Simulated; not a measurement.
# S8Cu4Cd2Ge2, PBE: a self-consistent calculation at fixed positions

Program: an electronic-structure code (development build), plane waves with its own PAW datasets. The cell is strained, with displaced atoms. It was generated, and needn't be a real material.

## Input

Lengths are in Å, energies in eV and positions fractional. Keys for the starting density, mixing and convergence are left out.

```yaml
crystal:
  lattice:
    - [7.705355, -0.300506, 0.145285]
    - [-0.256086, 6.4044, -0.063732]
    - [0.118974, -0.061243, 6.36319]
  atoms:
    - { symbol: S, position: [0.244598, 0.32343, 0.355651] }
    - { symbol: S, position: [0.296452, 0.661806, 0.883673] }
    - { symbol: S, position: [0.803848, 0.334489, 0.346325] }
    - { symbol: S, position: [0.709715, 0.677365, 0.887931] }
    - { symbol: S, position: [0.03484, 0.238437, 0.821639] }
    - { symbol: S, position: [0.47965, 0.815178, 0.353866] }
    - { symbol: Cu, position: [0.229036, 0.307202, 8.7e-05] }
    - { symbol: Cu, position: [0.22878, 0.657065, 0.540626] }
    - { symbol: Cu, position: [0.755292, 0.321159, 0.013425] }
    - { symbol: Cu, position: [0.753911, 0.675, 0.48625] }
    - { symbol: S, position: [0.985768, 0.844904, 0.382911] }
    - { symbol: S, position: [0.489976, 0.149274, 0.881375] }
    - { symbol: Cd, position: [0.01383, 0.814758, 0.971825] }
    - { symbol: Cd, position: [0.470917, 0.145609, 0.490036] }
    - { symbol: Ge, position: [0.968657, 0.199268, 0.48531] }
    - { symbol: Ge, position: [0.529778, 0.813294, 0.97098] }
kpoints:
  mp_grid: { grid: [3, 3, 3], shift: [0.0, 0.0, 0.0] }
magnetization:
  spin_polarized: false
scf:
  occupations: { method: gaussian, width: 0.0385 }
  lower_state_search: "off"
hamiltonian:
  pseudopotentials: { kind: paw }
  xc: pbe
basis:
  ecutwfc: 420
```

## Result

- Free energy: -58815.2743 eV per cell, -3675.9546 eV per atom (its zero depends on the PAW datasets)
- Energy extrapolated to zero smearing: -58815.2743 eV per cell
- Valence electrons: 192
- k-points at the start of the run: 14
- Spin: not polarised

Electrons near each atom are the smooth valence density's integral over a sphere (radii in Å: S 1.32, Cu 1.40, Cd 1.40, Ge 1.40). The spheres may overlap, only waves up to 11 Å⁻¹ are summed, and the values aren't ionic charges.

| Atom | Electrons |
|---|---|
| S 1 | 5.50 |
| S 2 | 5.64 |
| S 3 | 5.92 |
| S 4 | 6.09 |
| S 5 | 5.74 |
| S 6 | 5.46 |
| Cu 7 | 19.10 |
| Cu 8 | 18.52 |
| Cu 9 | 18.58 |
| Cu 10 | 18.64 |
| S 11 | 5.48 |
| S 12 | 5.43 |
| Cd 13 | 18.66 |
| Cd 14 | 18.95 |
| Ge 15 | 13.77 |
| Ge 16 | 14.19 |

Long-wave Fourier components of the smooth valence density, as the integral over the cell of the density times exp(-iG·r), in electrons:

| h k l | d, Å | Re | Im |
|---|---|---|---|
| 1 0 0 | 7.683 | 5.01 | -1.75 |
| 0 1 0 | 6.389 | -6.24 | -0.42 |
| 0 0 1 | 6.359 | 0.79 | 3.61 |
| 1 -1 0 | 5.113 | -4.02 | -2.64 |
| 1 0 1 | 4.989 | 13.6 | 0.68 |
| 1 0 -1 | 4.814 | -2.16 | 0.97 |
| 1 1 0 | 4.734 | -11.9 | 1.25 |
| 0 1 -1 | 4.547 | 8.20 | -8.73 |
| 0 1 1 | 4.468 | -9.96 | -9.77 |
| 1 -1 1 | 4.061 | 3.97 | -0.92 |
| 1 -1 -1 | 3.913 | 10.3 | 3.44 |
| 2 0 0 | 3.842 | -12.0 | -0.71 |
| 1 1 1 | 3.814 | 3.01 | -1.34 |
| 1 1 -1 | 3.780 | 11.6 | -6.08 |

This state isn't known to be the ground state.
